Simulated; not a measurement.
# Ti2Mn3O8, r2SCAN +U: a self-consistent calculation at fixed positions

Program: an electronic-structure code (development build), plane waves with its own PAW datasets. The cell is a crystal's, with a point defect. It was generated, and needn't be a real material.

## Input

Lengths are in Å, energies in eV and positions fractional. Keys for the starting density, mixing and convergence are left out.

```yaml
crystal:
  lattice:
    - [0.154159, 4.515508, 4.5137]
    - [4.481292, 0.169575, 4.498284]
    - [4.608596, 4.627396, 0.042271]
  atoms:
    - { symbol: Ti, position: [0.112659, 0.133359, 0.147665], spin: 1.0 }
    - { symbol: Ti, position: [0.857565, 0.909559, 0.839596], spin: 1.0 }
    - { symbol: Mn, position: [0.528222, 0.497878, 0.503154], spin: 4.5 }
    - { symbol: Mn, position: [0.984136, 0.500727, 0.511811], spin: 4.5 }
    - { symbol: Mn, position: [0.532856, 0.970487, 0.503482], spin: 4.5 }
    - { symbol: O, position: [0.236317, 0.262571, 0.272458] }
    - { symbol: O, position: [0.271432, 0.766646, 0.744398] }
    - { symbol: O, position: [0.300222, 0.24091, 0.68438] }
    - { symbol: O, position: [0.767276, 0.265501, 0.715601] }
    - { symbol: O, position: [0.680858, 0.275072, 0.265066] }
    - { symbol: O, position: [0.746069, 0.728515, 0.73689] }
    - { symbol: O, position: [0.312969, 0.691733, 0.240618] }
    - { symbol: O, position: [0.724207, 0.749821, 0.283633] }
kpoints:
  mp_grid: { grid: [4, 4, 4], shift: [0.0, 0.0, 0.5] }
magnetization:
  spin_polarized: true
scf:
  occupations: { method: fermi_dirac }
hamiltonian:
  pseudopotentials: { kind: paw }
  xc: r2scan
  hubbard:
    sites:
      - { species: Mn, l: d, u_eff: 3.53 }
      - { species: Ti, l: d, u_eff: 6.9 }
    projectors: all-electron-ortho-atomic
basis:
  ecutwfc: 500
```

## Result

- Free energy: -21260.3952 eV per cell, -1635.4150 eV per atom (its zero depends on the PAW datasets)
- Energy extrapolated to zero smearing: -21260.3326 eV per cell
- Valence electrons: 117
- k-points at the start of the run: 32
- Spin: collinear
- Total spin moment of the cell: about 13.0 μB

Electrons near each atom are the smooth valence density's integral over a sphere (radii in Å: Ti 1.40, Mn 1.40, O 0.95). The spheres may overlap, only waves up to 11 Å⁻¹ are summed, and the values aren't ionic charges. The spin moments are the program's own, from other spheres that don't overlap.

| Atom | Electrons | Spin moment, μB |
|---|---|---|
| Ti 1 | 10.44 | 0.83 |
| Ti 2 | 10.95 | 0.71 |
| Mn 3 | 14.24 | 3.78 |
| Mn 4 | 14.20 | 3.82 |
| Mn 5 | 14.49 | 3.57 |
| O 6 | 5.60 | -0.29 |
| O 7 | 5.57 | -0.33 |
| O 8 | 5.61 | -0.26 |
| O 9 | 5.81 | -0.07 |
| O 10 | 5.57 | -0.33 |
| O 11 | 5.67 | -0.17 |
| O 12 | 5.45 | -0.61 |
| O 13 | 5.71 | -0.09 |

Long-wave Fourier components of the smooth valence density, as its integral over the cell times exp(-iG·r), in electrons:

| h k l | d, Å | Re | Im |
|---|---|---|---|
| 1 1 1 | 5.312 | 3.59 | 2.35 |
| 0 0 1 | 5.247 | -33.7 | 1.57 |
| 1 0 0 | 5.074 | -6.19 | 7.44 |
| 0 1 0 | 5.051 | -2.42 | -0.06 |
| 1 1 0 | 4.484 | -11.1 | -4.38 |
| 1 0 1 | 4.480 | 7.93 | -3.51 |
| 0 1 1 | 4.461 | 9.55 | 3.09 |
| 1 1 2 | 3.265 | -26.1 | -0.95 |
| 2 1 1 | 3.189 | -5.40 | 3.36 |
| 1 2 1 | 3.171 | -4.95 | 4.20 |
| 1 0 -1 | 3.154 | 26.0 | -7.57 |
| 0 1 -1 | 3.150 | 25.3 | -3.31 |
| 1 -1 0 | 3.066 | 5.96 | 4.22 |
| 2 1 2 | 2.760 | -11.1 | -0.12 |

This state isn't known to be the ground state.
